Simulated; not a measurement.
# Ba2Ti2O6, r2SCAN: a self-consistent calculation at fixed positions

Program: an electronic-structure code (development build), plane waves with its own PAW datasets. The cell matches entry 9015236 of the Crystallography Open Database, at 1.041 times its volume per atom.

## Input

Lengths are in Å, energies in eV and positions fractional. Keys for the starting density, mixing and convergence are left out.

```yaml
crystal:
  lattice:
    - [4.05773001, 0.0, 0.0]
    - [0.02223525, 8.11541948, 0.0]
    - [0.01111762, 0.01108722, 4.05769961]
  atoms:
    - { symbol: Ba, position: [0.0, 0.0, 0.0] }
    - { symbol: Ba, position: [0.0, 0.5, 0.0] }
    - { symbol: Ti, position: [0.4853, 0.24265, 0.4853] }
    - { symbol: Ti, position: [0.4853, 0.74265, 0.4853] }
    - { symbol: O, position: [0.5088, 0.2544, 0.0185] }
    - { symbol: O, position: [0.5088, 0.7544, 0.0185] }
    - { symbol: O, position: [0.0185, 0.2544, 0.5088] }
    - { symbol: O, position: [0.0185, 0.7544, 0.5088] }
    - { symbol: O, position: [0.5088, 0.00925, 0.5088] }
    - { symbol: O, position: [0.5088, 0.50925, 0.5088] }
kpoints:
  mp_grid: { grid: [5, 3, 5], shift: [0.0, 0.0, 0.0] }
magnetization:
  spin_polarized: true
scf:
  occupations: { method: fermi_dirac }
hamiltonian:
  pseudopotentials: { kind: paw }
  xc: r2scan
basis:
  ecutwfc: 500
```

## Result

- Free energy: -20367.6134 eV per cell, -2036.7613 eV per atom (its zero depends on the PAW datasets)
- Energy extrapolated to zero smearing: -20367.6134 eV per cell
- Valence electrons: 80
- k-points at the start of the run: 24
- Spin: collinear, with every site's spin moment under 0.01 μB

Electrons near each atom are the smooth valence density's integral over a sphere (radii in Å: Ba 1.40, Ti 1.40, O 0.95). The spheres may overlap, only waves up to 11 Å⁻¹ are summed, and the values aren't ionic charges.

| Atom | Electrons |
|---|---|
| Ba 1 | 7.40 |
| Ba 2 | 7.40 |
| Ti 3 | 11.67 |
| Ti 4 | 11.67 |
| O 5 | 5.73 |
| O 6 | 5.73 |
| O 7 | 5.73 |
| O 8 | 5.73 |
| O 9 | 5.73 |
| O 10 | 5.73 |

Long-wave Fourier components of the smooth valence density, as its integral over the cell times exp(-iG·r), in electrons:

| h k l | d, Å | Re | Im |
|---|---|---|---|
| 0 0 1 | 4.058 | -17.1 | -1.70 |
| 1 0 0 | 4.058 | -17.1 | -1.70 |
| 0 2 0 | 4.058 | -17.1 | -1.70 |
| 1 0 1 | 2.873 | 11.2 | 4.68 |
| 0 2 1 | 2.873 | 11.2 | 4.68 |
| 1 2 0 | 2.873 | 11.2 | 4.68 |
| 1 0 -1 | 2.865 | 11.2 | 0.00 |
| 1 -2 0 | 2.865 | 11.2 | 0.00 |
| 0 2 -1 | 2.865 | 11.2 | 0.00 |
| 1 2 1 | 2.349 | 14.4 | -8.30 |
| 1 2 -1 | 2.341 | 14.4 | -2.78 |
| 1 -2 -1 | 2.341 | 14.4 | 2.78 |
| 1 -2 1 | 2.341 | 14.4 | -2.78 |
| 0 0 2 | 2.029 | 29.9 | -1.08 |

This state isn't known to be the ground state.
